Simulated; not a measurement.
# F6CdSn, PBE: a self-consistent calculation at fixed positions

Program: an electronic-structure code (development build), plane waves with its own PAW datasets. The cell is a slab in vacuum. It was generated, and needn't be a real material.

## Input

Lengths are in Å, energies in eV and positions fractional. Keys for the starting density, mixing and convergence are left out.

```yaml
crystal:
  lattice:
    - [5.601885, 0.0, 0.0]
    - [-0.003126, 5.242428, 0.0]
    - [0.0, 0.0, 14.050448]
  atoms:
    - { symbol: F, position: [0.850031, 0.970792, 0.242695] }
    - { symbol: F, position: [0.208851, 0.962585, 0.028563] }
    - { symbol: F, position: [0.034775, 0.567514, 0.133127] }
    - { symbol: F, position: [0.562718, 0.361746, 0.118107] }
    - { symbol: F, position: [0.664623, 0.871225, 0.059945] }
    - { symbol: F, position: [0.394994, 0.77056, 0.226656] }
    - { symbol: Cd, position: [0.203881, 0.178221, 0.180629] }
    - { symbol: Sn, position: [0.706838, 0.667077, 0.182493] }
kpoints:
  mp_grid: { grid: [3, 4, 1], shift: [0.0, 0.5, 0.0] }
magnetization:
  spin_polarized: false
scf:
  occupations: { method: fermi_dirac }
  lower_state_search: "off"
hamiltonian:
  pseudopotentials: { kind: paw }
  xc: pbe
basis:
  ecutwfc: 420
```

## Result

- Free energy: -19126.1740 eV per cell, -2390.7718 eV per atom (its zero depends on the PAW datasets)
- Energy extrapolated to zero smearing: -19126.1180 eV per cell
- Valence electrons: 76
- k-points at the start of the run: 6
- Spin: not polarised

Electrons near each atom are the smooth valence density's integral over a sphere (radii in Å: F 0.96, Cd 1.40, Sn 1.40). The spheres may overlap, only waves up to 11 Å⁻¹ are summed, and the values aren't ionic charges.

| Atom | Electrons |
|---|---|
| F 1 | 6.69 |
| F 2 | 6.48 |
| F 3 | 6.64 |
| F 4 | 6.65 |
| F 5 | 6.63 |
| F 6 | 6.71 |
| Cd 7 | 18.32 |
| Sn 8 | 12.63 |

Long-wave Fourier components of the smooth valence density, as its integral over the cell times exp(-iG·r), in electrons:

| h k l | d, Å | Re | Im |
|---|---|---|---|
| 0 0 1 | 14.050 | 38.4 | -57.1 |
| 0 0 2 | 7.025 | -21.4 | -45.9 |
| 1 0 0 | 5.602 | -0.76 | -4.05 |
| 0 1 0 | 5.242 | 10.1 | 5.99 |
| 1 0 1 | 5.204 | -3.60 | -3.13 |
| 1 0 -1 | 5.204 | 0.84 | -2.79 |
| 0 1 1 | 4.912 | 7.73 | -2.13 |
| 0 1 -1 | 4.912 | 1.58 | 7.08 |
| 0 0 3 | 4.684 | -30.3 | 1.57 |
| 1 0 2 | 4.380 | -4.51 | 1.64 |
| 1 0 -2 | 4.380 | 0.41 | -0.28 |
| 0 1 2 | 4.202 | -0.16 | 2.60 |
| 0 1 -2 | 4.202 | 2.14 | -1.86 |
| 1 -1 0 | 3.829 | 21.9 | -3.43 |

This state isn't known to be the ground state.
